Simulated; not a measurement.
# Nd4Pb2Zn10, PBE: a self-consistent calculation at fixed positions

Program: an electronic-structure code (development build), plane waves with its own PAW datasets. The cell is strained, with displaced atoms. It was generated, and needn't be a real material.

## Input

Lengths are in Å, energies in eV and positions fractional. Keys for the starting density, mixing and convergence are left out.

```yaml
crystal:
  lattice:
    - [4.551656, -0.012154, -0.006398]
    - [2.29848, -8.452183, -0.001686]
    - [0.013083, 0.00166, -9.402142]
  atoms:
    - { symbol: Nd, position: [0.794136, 0.403357, 0.752278] }
    - { symbol: Nd, position: [0.202506, 0.587134, 0.247394] }
    - { symbol: Nd, position: [0.991518, 0.004314, 0.004335] }
    - { symbol: Nd, position: [0.991795, 0.005199, 0.49824] }
    - { symbol: Pb, position: [0.439378, 0.10159, 0.74804] }
    - { symbol: Pb, position: [0.559568, 0.898363, 0.252879] }
    - { symbol: Zn, position: [0.194436, 0.628716, 0.8956] }
    - { symbol: Zn, position: [0.821334, 0.371003, 0.396071] }
    - { symbol: Zn, position: [0.811418, 0.368403, 0.110001] }
    - { symbol: Zn, position: [0.181963, 0.62742, 0.606769] }
    - { symbol: Zn, position: [0.339092, 0.312158, 0.982062] }
    - { symbol: Zn, position: [0.654243, 0.686713, 0.481099] }
    - { symbol: Zn, position: [0.647522, 0.686013, 0.014099] }
    - { symbol: Zn, position: [0.340835, 0.320398, 0.517733] }
    - { symbol: Zn, position: [0.616988, 0.783958, 0.745796] }
    - { symbol: Zn, position: [0.383485, 0.209369, 0.250445] }
kpoints:
  mp_grid: { grid: [4, 2, 2], shift: [0.0, 0.0, 0.0] }
magnetization:
  spin_polarized: false
scf:
  occupations: { method: fermi_dirac }
  lower_state_search: "off"
hamiltonian:
  pseudopotentials: { kind: paw }
  xc: pbe
basis:
  ecutwfc: 420
```

## Result

- Free energy: -86325.8679 eV per cell, -5395.3667 eV per atom (its zero depends on the PAW datasets)
- Energy extrapolated to zero smearing: -86324.5296 eV per cell
- Valence electrons: 204
- k-points at the start of the run: 12
- Spin: not polarised

Electrons near each atom are the smooth valence density's integral over a sphere (radii in Å: Nd 1.40, Pb 1.40, Zn 1.40). The spheres may overlap, only waves up to 11 Å⁻¹ are summed, and the values aren't ionic charges.

| Atom | Electrons |
|---|---|
| Nd 1 | 11.48 |
| Nd 2 | 11.48 |
| Nd 3 | 11.44 |
| Nd 4 | 11.44 |
| Pb 5 | 12.19 |
| Pb 6 | 12.20 |
| Zn 7 | 11.22 |
| Zn 8 | 11.25 |
| Zn 9 | 11.23 |
| Zn 10 | 11.22 |
| Zn 11 | 11.27 |
| Zn 12 | 11.27 |
| Zn 13 | 11.26 |
| Zn 14 | 11.29 |
| Zn 15 | 11.18 |
| Zn 16 | 11.20 |

Long-wave Fourier components of the smooth valence density, as its integral over the cell times exp(-iG·r), in electrons:

| h k l | d, Å | Re | Im |
|---|---|---|---|
| 0 0 1 | 9.402 | -0.48 | -0.45 |
| 0 1 0 | 8.446 | -19.6 | -1.32 |
| 0 1 -1 | 6.284 | 9.88 | 0.43 |
| 0 1 1 | 6.282 | -9.76 | -0.88 |
| 0 0 2 | 4.701 | 7.75 | -0.34 |
| 1 1 0 | 4.401 | -17.6 | -0.31 |
| 1 0 0 | 4.389 | -16.4 | 0.14 |
| 0 2 0 | 4.223 | -15.2 | -0.98 |
| 0 1 -2 | 4.108 | -8.62 | 0.49 |
| 0 1 2 | 4.107 | -9.03 | -0.06 |
| 1 1 1 | 3.990 | -1.16 | 0.38 |
| 1 1 -1 | 3.982 | 4.26 | -0.59 |
| 1 0 1 | 3.981 | 2.15 | -1.59 |
| 1 0 -1 | 3.973 | -3.65 | 0.05 |

This state isn't known to be the ground state.
